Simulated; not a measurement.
# Ba2Cr2O6, PBE +U: a self-consistent calculation at fixed positions

Program: an electronic-structure code (development build), plane waves with its own PAW datasets. The cell is a known structure type with other elements put in, at an estimated volume. It was generated, and needn't be a real material.

## Input

Lengths are in Å, energies in eV and positions fractional. Keys for the starting density, mixing and convergence are left out.

```yaml
crystal:
  lattice:
    - [-7.84284258, 0.0, 0.0]
    - [0.0, -2.79334477, 2.80290087]
    - [0.0, 2.79334477, 2.80290087]
  atoms:
    - { symbol: Ba, position: [0.0, 0.0, 0.0] }
    - { symbol: Ba, position: [0.5, 0.0, 0.0] }
    - { symbol: Cr, position: [0.25, 0.5143, 0.5143] }
    - { symbol: Cr, position: [0.75, 0.5143, 0.5143] }
    - { symbol: O, position: [0.0, 0.489, 0.489] }
    - { symbol: O, position: [0.5, 0.489, 0.489] }
    - { symbol: O, position: [0.25, 0.99223, 0.50443] }
    - { symbol: O, position: [0.75, 0.99223, 0.50443] }
    - { symbol: O, position: [0.25, 0.50443, 0.99223] }
    - { symbol: O, position: [0.75, 0.50443, 0.99223] }
kpoints:
  mp_grid: { grid: [3, 5, 5], shift: [0.5, 0.0, 0.0] }
magnetization:
  spin_polarized: true
scf:
  occupations: { method: fermi_dirac }
hamiltonian:
  pseudopotentials: { kind: paw }
  xc: pbe
  hubbard:
    projectors: all-electron-ortho-atomic
    sites:
      - { species: Cr, l: d, u_eff: 4.61 }
      - { species: O, l: p, u_eff: 0.0 }
    v: [{ species: [Cr, O], l: [d, p], v: 0.37, r_cut: 2.27 }]
basis:
  ecutwfc: 420
```

## Result

- Free energy: -22060.3821 eV per cell, -2206.0382 eV per atom (its zero depends on the PAW datasets)
- Energy extrapolated to zero smearing: -22060.2792 eV per cell
- Valence electrons: 84
- k-points at the start of the run: 18
- Spin: collinear
- Total spin moment of the cell: about 4.0 μB

Electrons near each atom are the smooth valence density's integral over a sphere (radii in Å: Ba 1.40, Cr 1.40, O 0.95). The spheres may overlap, only waves up to 11 Å⁻¹ are summed, and the values aren't ionic charges. The spin moments are the program's own, from other spheres that don't overlap.

| Atom | Electrons | Spin moment, μB |
|---|---|---|
| Ba 1 | 7.46 | -0.01 |
| Ba 2 | 7.46 | -0.01 |
| Cr 3 | 14.17 | 2.04 |
| Cr 4 | 14.17 | 2.04 |
| O 5 | 5.69 | -0.17 |
| O 6 | 5.69 | -0.17 |
| O 7 | 5.69 | -0.16 |
| O 8 | 5.69 | -0.16 |
| O 9 | 5.69 | -0.16 |
| O 10 | 5.69 | -0.16 |

Long-wave Fourier components of the smooth valence density, as the integral over the cell of the density times exp(-iG·r), in electrons:

| h k l | d, Å | Re | Im |
|---|---|---|---|
| 0 1 0 | 3.957 | -21.1 | 2.01 |
| 0 0 1 | 3.957 | -21.1 | 2.01 |
| 2 0 0 | 3.921 | -21.1 | 0.00 |
| 0 1 1 | 2.803 | 14.6 | -2.38 |
| 0 1 -1 | 2.793 | 15.0 | 0.00 |
| 2 0 1 | 2.785 | 14.8 | -2.86 |
| 2 0 -1 | 2.785 | 14.8 | 2.86 |
| 2 1 0 | 2.785 | 14.8 | -2.86 |
| 2 -1 0 | 2.785 | 14.8 | 2.86 |
| 2 1 1 | 2.280 | 10.0 | 4.03 |
| 2 -1 -1 | 2.280 | 10.0 | -4.03 |
| 2 1 -1 | 2.275 | 9.76 | 0.00 |
| 2 -1 1 | 2.275 | 9.76 | 0.00 |
| 0 2 0 | 1.979 | 32.2 | -1.24 |

This state isn't known to be the ground state.
